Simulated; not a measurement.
# Cu4Nb2Mg2Se8, PBEsol: a self-consistent calculation at fixed positions

Program: an electronic-structure code (development build), plane waves with its own PAW datasets. The cell is a known structure type with other elements put in, at an estimated volume. It was generated, and needn't be a real material.

## Input

Lengths are in Å, energies in eV and positions fractional. Keys for the starting density, mixing and convergence are left out.

```yaml
crystal:
  lattice:
    - [7.926385, 0.0, 0.0]
    - [0.0, 6.757812, 0.0]
    - [0.0, 0.0, 6.475887]
  atoms:
    - { symbol: Cu, position: [0.25258, 0.17753, 0.4935] }
    - { symbol: Cu, position: [0.24742, 0.82247, 0.9935] }
    - { symbol: Cu, position: [0.74742, 0.17753, 0.4935] }
    - { symbol: Cu, position: [0.75258, 0.82247, 0.9935] }
    - { symbol: Nb, position: [0.0, 0.3227, 0.0001] }
    - { symbol: Nb, position: [0.5, 0.6773, 0.5001] }
    - { symbol: Mg, position: [0.0, 0.6544, 0.5008] }
    - { symbol: Mg, position: [0.5, 0.3456, 0.0008] }
    - { symbol: Se, position: [0.2286, 0.1643, 0.121] }
    - { symbol: Se, position: [0.2714, 0.8357, 0.621] }
    - { symbol: Se, position: [0.7714, 0.1643, 0.121] }
    - { symbol: Se, position: [0.7286, 0.8357, 0.621] }
    - { symbol: Se, position: [0.0, 0.3083, 0.6574] }
    - { symbol: Se, position: [0.5, 0.6917, 0.1574] }
    - { symbol: Se, position: [0.0, 0.6368, 0.1078] }
    - { symbol: Se, position: [0.5, 0.3632, 0.6078] }
kpoints:
  mp_grid: { grid: [3, 3, 3], shift: [0.5, 0.0, 0.5] }
magnetization:
  spin_polarized: false
scf:
  occupations: { method: fermi_dirac }
  lower_state_search: "off"
hamiltonian:
  pseudopotentials: { kind: paw }
  xc: pbesol
basis:
  ecutwfc: 420
```

## Result

- Free energy: -82567.5925 eV per cell, -5160.4745 eV per atom (its zero depends on the PAW datasets)
- Energy extrapolated to zero smearing: -82567.4513 eV per cell
- Valence electrons: 250
- k-points at the start of the run: 8
- Spin: not polarised

Electrons near each atom are the smooth valence density's integral over a sphere (radii in Å: Cu 1.40, Nb 1.40, Mg 1.40, Se 1.40). The spheres may overlap, only waves up to 11 Å⁻¹ are summed, and the values aren't ionic charges.

| Atom | Electrons |
|---|---|
| Cu 1 | 18.55 |
| Cu 2 | 18.55 |
| Cu 3 | 18.55 |
| Cu 4 | 18.55 |
| Nb 5 | 12.21 |
| Nb 6 | 12.21 |
| Mg 7 | 9.00 |
| Mg 8 | 9.00 |
| Se 9 | 15.38 |
| Se 10 | 15.38 |
| Se 11 | 15.38 |
| Se 12 | 15.38 |
| Se 13 | 15.42 |
| Se 14 | 15.42 |
| Se 15 | 15.42 |
| Se 16 | 15.42 |

Long-wave Fourier components of the smooth valence density, as its integral over the cell times exp(-iG·r), in electrons:

| h k l | d, Å | Re | Im |
|---|---|---|---|
| 0 1 0 | 6.758 | 11.8 | 0.00 |
| 1 1 0 | 5.143 | 0.00 | -14.5 |
| 1 -1 0 | 5.143 | 0.00 | 14.5 |
| 1 0 1 | 5.015 | 15.9 | 0.78 |
| 1 0 -1 | 5.015 | 15.9 | -0.78 |
| 0 1 1 | 4.676 | -0.60 | 25.6 |
| 0 1 -1 | 4.676 | 0.60 | 25.6 |
| 1 1 1 | 4.027 | -3.83 | 0.35 |
| 1 1 -1 | 4.027 | -3.83 | -0.35 |
| 1 -1 1 | 4.027 | -3.83 | 0.35 |
| 1 -1 -1 | 4.027 | -3.83 | -0.35 |
| 2 0 0 | 3.963 | -29.5 | 0.00 |
| 2 1 0 | 3.419 | -89.4 | 0.00 |
| 2 -1 0 | 3.419 | -89.4 | 0.00 |

This state isn't known to be the ground state.
